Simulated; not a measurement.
# La2Mo2O8, a composed functional: a self-consistent calculation at fixed positions

Program: an electronic-structure code (development build), plane waves with its own PAW datasets. The cell is a known structure type with other elements put in, at an estimated volume. It was generated, and needn't be a real material.

## Input

Lengths are in Å, energies in eV and positions fractional. Keys for the starting density, mixing and convergence are left out.

```yaml
crystal:
  lattice:
    - [-3.6520042, 3.6520042, 3.20811447]
    - [3.6520042, -3.6520042, 3.20811447]
    - [3.6520042, 3.6520042, -3.20811447]
  atoms:
    - { symbol: La, position: [0.0, 0.0, 0.0] }
    - { symbol: La, position: [0.75, 0.25, 0.5] }
    - { symbol: Mo, position: [0.5, 0.5, 0.0] }
    - { symbol: Mo, position: [0.25, 0.75, 0.5] }
    - { symbol: O, position: [0.54, 0.35, 0.19] }
    - { symbol: O, position: [0.1, 0.41, 0.31] }
    - { symbol: O, position: [0.16, 0.35, 0.81] }
    - { symbol: O, position: [0.1, 0.79, 0.69] }
    - { symbol: O, position: [0.21, 0.9, 0.31] }
    - { symbol: O, position: [0.65, 0.46, 0.81] }
    - { symbol: O, position: [0.59, 0.9, 0.69] }
    - { symbol: O, position: [0.65, 0.84, 0.19] }
kpoints:
  mp_grid: { grid: [4, 4, 4], shift: [0.5, 0.5, 0.5] }
magnetization:
  spin_polarized: false
scf:
  occupations: { method: fermi_dirac, width: 0.0241 }
  lower_state_search: "off"
hamiltonian:
  pseudopotentials: { kind: paw }
  xc: { exchange: { pbe: 0.74, rpbe: 0.26 }, correlation: lyp }
basis:
  ecutwfc: 420
```

## Result

- Free energy: -26962.3725 eV per cell, -2246.8644 eV per atom (its zero depends on the PAW datasets)
- Energy extrapolated to zero smearing: -26962.3611 eV per cell
- Valence electrons: 98
- k-points at the start of the run: 11
- Spin: not polarised

Electrons near each atom are the smooth valence density's integral over a sphere (radii in Å: La 1.40, Mo 1.40, O 0.95). The spheres may overlap, only waves up to 11 Å⁻¹ are summed, and the values aren't ionic charges.

| Atom | Electrons |
|---|---|
| La 1 | 8.35 |
| La 2 | 8.35 |
| Mo 3 | 15.66 |
| Mo 4 | 15.66 |
| O 5 | 5.92 |
| O 6 | 5.92 |
| O 7 | 5.92 |
| O 8 | 5.92 |
| O 9 | 5.92 |
| O 10 | 5.92 |
| O 11 | 5.92 |
| O 12 | 5.92 |

Long-wave Fourier components of the smooth valence density, as its integral over the cell times exp(-iG·r), in electrons:

| h k l | d, Å | Re | Im |
|---|---|---|---|
| 1 0 0 | 4.820 | -6.67 | -6.67 |
| 0 1 0 | 4.820 | -6.67 | 6.67 |
| 0 1 -1 | 4.820 | -6.67 | -6.67 |
| 1 0 -1 | 4.820 | -6.67 | 6.67 |
| 1 -1 1 | 3.652 | 34.1 | 0.00 |
| 1 -1 -1 | 3.652 | 34.1 | 0.00 |
| 1 0 1 | 2.911 | -9.53 | 9.53 |
| 0 1 1 | 2.911 | -9.53 | -9.53 |
| 0 1 -2 | 2.911 | -9.53 | 9.53 |
| 1 0 -2 | 2.911 | -9.53 | -9.53 |
| 1 -2 0 | 2.911 | -9.53 | 9.53 |
| 1 -2 1 | 2.911 | -9.53 | -9.53 |
| 2 -1 0 | 2.911 | -9.53 | 9.53 |
| 2 -1 -1 | 2.911 | -9.53 | -9.53 |

This state isn't known to be the ground state.
